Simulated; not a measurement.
# F6Rh2, r2SCAN: a self-consistent calculation at fixed positions

Program: an electronic-structure code (development build), plane waves with its own PAW datasets. The cell is a known structure type with other elements put in, then strained and with its atoms displaced. It was generated, and needn't be a real material.

## Input

Lengths are in Å, energies in eV and positions fractional. Keys for the starting density, mixing and convergence are left out.

```yaml
crystal:
  lattice:
    - [4.989388, 0.004376, 0.174571]
    - [-2.490904, 4.320066, 0.00427]
    - [0.561738, 0.340185, 15.500248]
  atoms:
    - { symbol: F, position: [0.027438, 0.057568, 0.26045] }
    - { symbol: F, position: [0.035598, 0.098041, 0.745332] }
    - { symbol: F, position: [0.399748, 0.675799, 0.128366] }
    - { symbol: F, position: [0.645487, 0.265977, 0.356504] }
    - { symbol: F, position: [0.69432, 0.314618, 0.88062] }
    - { symbol: F, position: [0.294586, 0.657058, 0.659137] }
    - { symbol: Rh, position: [0.949617, 0.986044, 0.998351] }
    - { symbol: Rh, position: [0.019202, 0.996485, 0.485559] }
kpoints:
  mp_grid: { grid: [4, 4, 2], shift: [0.5, 0.5, 0.5] }
magnetization:
  spin_polarized: false
scf:
  occupations: { method: fermi_dirac }
  lower_state_search: "off"
hamiltonian:
  pseudopotentials: { kind: paw }
  xc: r2scan
basis:
  ecutwfc: 500
```

## Result

- Free energy: -17657.7435 eV per cell, -2207.2179 eV per atom (its zero depends on the PAW datasets)
- Energy extrapolated to zero smearing: -17657.0903 eV per cell
- Valence electrons: 76
- k-points at the start of the run: 16
- Spin: not polarised

Electrons near each atom are the smooth valence density's integral over a sphere (radii in Å: F 0.96, Rh 1.40). The spheres may overlap, only waves up to 11 Å⁻¹ are summed, and the values aren't ionic charges.

| Atom | Electrons |
|---|---|
| F 1 | 6.36 |
| F 2 | 6.34 |
| F 3 | 6.43 |
| F 4 | 6.42 |
| F 5 | 6.44 |
| F 6 | 6.39 |
| Rh 7 | 15.26 |
| Rh 8 | 15.34 |

Long-wave Fourier components of the smooth valence density, as the integral over the cell of the density times exp(-iG·r), in electrons:

| h k l | d, Å | Re | Im |
|---|---|---|---|
| 0 0 1 | 15.460 | 1.27 | -1.20 |
| 0 0 2 | 7.730 | 12.2 | 4.04 |
| 0 0 3 | 5.154 | 5.68 | -4.52 |
| 0 1 0 | 4.319 | 27.6 | -5.54 |
| 1 -1 0 | 4.315 | 23.2 | 6.95 |
| 1 0 0 | 4.313 | 24.6 | 1.28 |
| 1 0 1 | 4.247 | -0.57 | 10.3 |
| 0 1 1 | 4.207 | -1.98 | -2.01 |
| 1 -1 1 | 4.200 | -1.17 | 2.27 |
| 0 1 -1 | 4.114 | -2.18 | 5.60 |
| 1 -1 -1 | 4.114 | 1.53 | 9.43 |
| 1 0 -1 | 4.068 | -5.24 | 4.91 |
| 1 0 2 | 3.907 | -5.03 | 10.3 |
| 0 0 4 | 3.865 | 14.4 | 7.36 |

This state isn't known to be the ground state.
